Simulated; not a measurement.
# SnHo, PBE: a self-consistent calculation at fixed positions

Program: an electronic-structure code (development build), plane waves with its own PAW datasets. The cell is a known structure type with other elements put in, then strained and with its atoms displaced. It was generated, and needn't be a real material.

## Input

Lengths are in Å, energies in eV and positions fractional. Keys for the starting density, mixing and convergence are left out.

```yaml
crystal:
  lattice:
    - [-0.045231, 3.134062, 3.147781]
    - [3.296972, -0.155319, 3.257869]
    - [3.279104, 3.226282, -0.137451]
  atoms:
    - { symbol: Sn, position: [0.983172, 0.003803, 0.018013] }
    - { symbol: Ho, position: [0.256636, 0.248406, 0.241141] }
kpoints:
  mp_grid: { grid: [5, 5, 5], shift: [0.0, 0.0, 0.0] }
magnetization:
  spin_polarized: false
scf:
  occupations: { method: fermi_dirac }
  lower_state_search: "off"
hamiltonian:
  pseudopotentials: { kind: paw }
  xc: pbe
basis:
  ecutwfc: 420
```

## Result

- Free energy: -17340.1486 eV per cell, -8670.0743 eV per atom (its zero depends on the PAW datasets)
- Energy extrapolated to zero smearing: -17339.8271 eV per cell
- Valence electrons: 35
- k-points at the start of the run: 63
- Spin: not polarised

Electrons near each atom are the smooth valence density's integral over a sphere (radii in Å: Sn 1.40, Ho 1.40). The spheres may overlap, only waves up to 11 Å⁻¹ are summed, and the values aren't ionic charges.

| Atom | Electrons |
|---|---|
| Sn 1 | 12.49 |
| Ho 2 | 19.08 |

Long-wave Fourier components of the smooth valence density, as its integral over the cell times exp(-iG·r), in electrons:

| h k l | d, Å | Re | Im |
|---|---|---|---|
| 0 1 0 | 3.896 | 10.1 | -15.9 |
| 0 0 1 | 3.868 | 10.7 | -16.8 |
| 1 0 0 | 3.723 | 8.96 | -14.3 |
| 1 1 1 | 3.655 | 9.17 | 14.9 |
| 0 1 1 | 3.310 | -5.68 | -2.19 |
| 1 1 0 | 3.264 | -5.64 | 1.16 |
| 1 0 1 | 3.250 | -5.61 | -0.27 |
| 0 1 -1 | 2.396 | 17.9 | 0.05 |
| 1 -1 0 | 2.342 | 17.4 | 0.24 |
| 1 0 -1 | 2.335 | 17.3 | 0.28 |
| 1 2 1 | 2.313 | 17.3 | 0.02 |
| 1 1 2 | 2.297 | 17.1 | -0.02 |
| 2 1 1 | 2.221 | 16.5 | 0.25 |
| 1 -1 1 | 2.015 | 5.21 | -9.44 |

This state isn't known to be the ground state.
